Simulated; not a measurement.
# WCl6, r2SCAN with spin-orbit coupling: a self-consistent calculation at fixed positions

Program: an electronic-structure code (development build), plane waves with its own PAW datasets. The cell is strained, with displaced atoms. It was generated, and needn't be a real material.

## Input

Lengths are in Å, energies in eV and positions fractional. Keys for the starting density, mixing and convergence are left out.

```yaml
crystal:
  lattice:
    - [3.136907, 5.051013, 0.029296]
    - [-3.200137, 5.087519, 0.023381]
    - [-3.173659, 1.735781, 5.461565]
  atoms:
    - { symbol: W, position: [0.996337, 0.996505, 0.996494], spin: 1, spin_axis: [-0.48446, 0.26497, 0.83372] }
    - { symbol: Cl, position: [0.366449, 0.851682, 0.24037] }
    - { symbol: Cl, position: [0.778273, 0.125779, 0.251554] }
    - { symbol: Cl, position: [0.081036, 0.55375, 0.224879] }
    - { symbol: Cl, position: [0.61727, 0.18167, 0.75033] }
    - { symbol: Cl, position: [0.205, 0.871732, 0.764979] }
    - { symbol: Cl, position: [0.916052, 0.457937, 0.753658] }
kpoints:
  mp_grid: { grid: [4, 4, 4], shift: [0.0, 0.5, 0.0] }
magnetization:
  noncollinear: true
  spin_orbit: true
scf:
  occupations: { method: fermi_dirac }
hamiltonian:
  pseudopotentials: { kind: paw_fr }
  xc: r2scan
basis:
  ecutwfc: 500
```

## Result

- Free energy: -16878.5592 eV per cell, -2411.2227 eV per atom (its zero depends on the PAW datasets)
- Energy extrapolated to zero smearing: -16878.5591 eV per cell
- Valence electrons: 56
- k-points at the start of the run: 64
- Spin: spinor wavefunctions, with every site's spin moment under 0.01 μB

Electrons near each atom are the smooth valence density's integral over a sphere (radii in Å: W 1.40, Cl 1.28). The spheres may overlap, only waves up to 11 Å⁻¹ are summed, and the values aren't ionic charges.

| Atom | Electrons |
|---|---|
| W 1 | 13.00 |
| Cl 2 | 6.32 |
| Cl 3 | 6.24 |
| Cl 4 | 6.39 |
| Cl 5 | 6.34 |
| Cl 6 | 6.33 |
| Cl 7 | 6.32 |

Long-wave Fourier components of the smooth valence density, as its integral over the cell times exp(-iG·r), in electrons:

| h k l | d, Å | Re | Im |
|---|---|---|---|
| 0 0 1 | 5.455 | 12.9 | 0.27 |
| 0 1 1 | 5.136 | 15.0 | 0.05 |
| 1 0 0 | 5.091 | 14.9 | 0.14 |
| 1 1 0 | 4.828 | 14.9 | 1.05 |
| 0 1 0 | 4.501 | 12.6 | 0.06 |
| 1 0 -1 | 4.460 | 12.9 | -1.27 |
| 1 1 1 | 4.329 | 12.3 | 1.11 |
| 0 1 2 | 3.268 | 6.00 | 2.06 |
| 1 0 1 | 3.260 | 6.45 | -0.32 |
| 1 -1 -1 | 3.168 | -3.12 | -1.04 |
| 1 1 -1 | 3.168 | 5.32 | -0.19 |
| 1 2 1 | 2.997 | -1.96 | 0.84 |
| 2 1 0 | 2.967 | -2.49 | 0.29 |
| 0 1 -1 | 2.795 | 3.47 | 1.27 |

This state isn't known to be the ground state.
